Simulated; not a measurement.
# Ba2K2Se2, a composed functional: a self-consistent calculation at fixed positions

Program: an electronic-structure code (development build), plane waves with its own PAW datasets. The cell is a known structure type with other elements put in, then strained and with its atoms displaced. It was generated, and needn't be a real material.

## Input

Lengths are in Å, energies in eV and positions fractional. Keys for the starting density, mixing and convergence are left out.

```yaml
crystal:
  lattice:
    - [5.038102, 0.119805, 0.076409]
    - [0.119805, 4.930853, 0.003318]
    - [0.122489, 0.005318, 7.791694]
  atoms:
    - { symbol: Ba, position: [0.752001, 0.254863, 0.008839] }
    - { symbol: Ba, position: [0.24494, 0.694913, 0.998409] }
    - { symbol: K, position: [0.206496, 0.291543, 0.673676] }
    - { symbol: K, position: [0.784337, 0.719355, 0.323729] }
    - { symbol: Se, position: [0.266252, 0.202404, 0.185988] }
    - { symbol: Se, position: [0.760911, 0.752136, 0.81407] }
kpoints:
  mp_grid: { grid: [4, 4, 3], shift: [0.5, 0.5, 0.0] }
magnetization:
  spin_polarized: false
scf:
  occupations: { method: fermi_dirac }
  lower_state_search: "off"
hamiltonian:
  pseudopotentials: { kind: paw }
  xc: { exchange: r2scan, correlation: pbe }
basis:
  ecutwfc: 500
```

## Result

- Free energy: -25971.9635 eV per cell, -4328.6606 eV per atom (its zero depends on the PAW datasets)
- Energy extrapolated to zero smearing: -25971.8866 eV per cell
- Valence electrons: 70
- k-points at the start of the run: 24
- Spin: not polarised

Electrons near each atom are the smooth valence density's integral over a sphere (radii in Å: Ba 1.40, K 1.40, Se 1.40). The spheres may overlap, only waves up to 11 Å⁻¹ are summed, and the values aren't ionic charges.

| Atom | Electrons |
|---|---|
| Ba 1 | 7.65 |
| Ba 2 | 7.65 |
| K 3 | 7.86 |
| K 4 | 7.85 |
| Se 5 | 15.30 |
| Se 6 | 15.27 |

Long-wave Fourier components of the smooth valence density, as its integral over the cell times exp(-iG·r), in electrons:

| h k l | d, Å | Re | Im |
|---|---|---|---|
| 0 0 1 | 7.789 | 21.3 | -0.43 |
| 1 0 0 | 5.032 | 3.17 | 0.15 |
| 0 1 0 | 4.927 | -1.19 | 0.32 |
| 1 0 1 | 4.287 | -14.2 | 2.43 |
| 1 0 -1 | 4.168 | 11.5 | -2.30 |
| 0 1 1 | 4.164 | -12.1 | -3.81 |
| 0 1 -1 | 4.163 | 13.8 | 3.75 |
| 0 0 2 | 3.894 | -14.5 | -0.58 |
| 1 1 0 | 3.608 | -27.0 | 0.17 |
| 1 -1 0 | 3.439 | 24.6 | -3.46 |
| 1 1 1 | 3.302 | 0.86 | 0.45 |
| 1 1 -1 | 3.246 | 6.35 | 1.07 |
| 1 -1 1 | 3.170 | -10.8 | -0.51 |
| 1 0 2 | 3.127 | -24.9 | 0.92 |

This state isn't known to be the ground state.
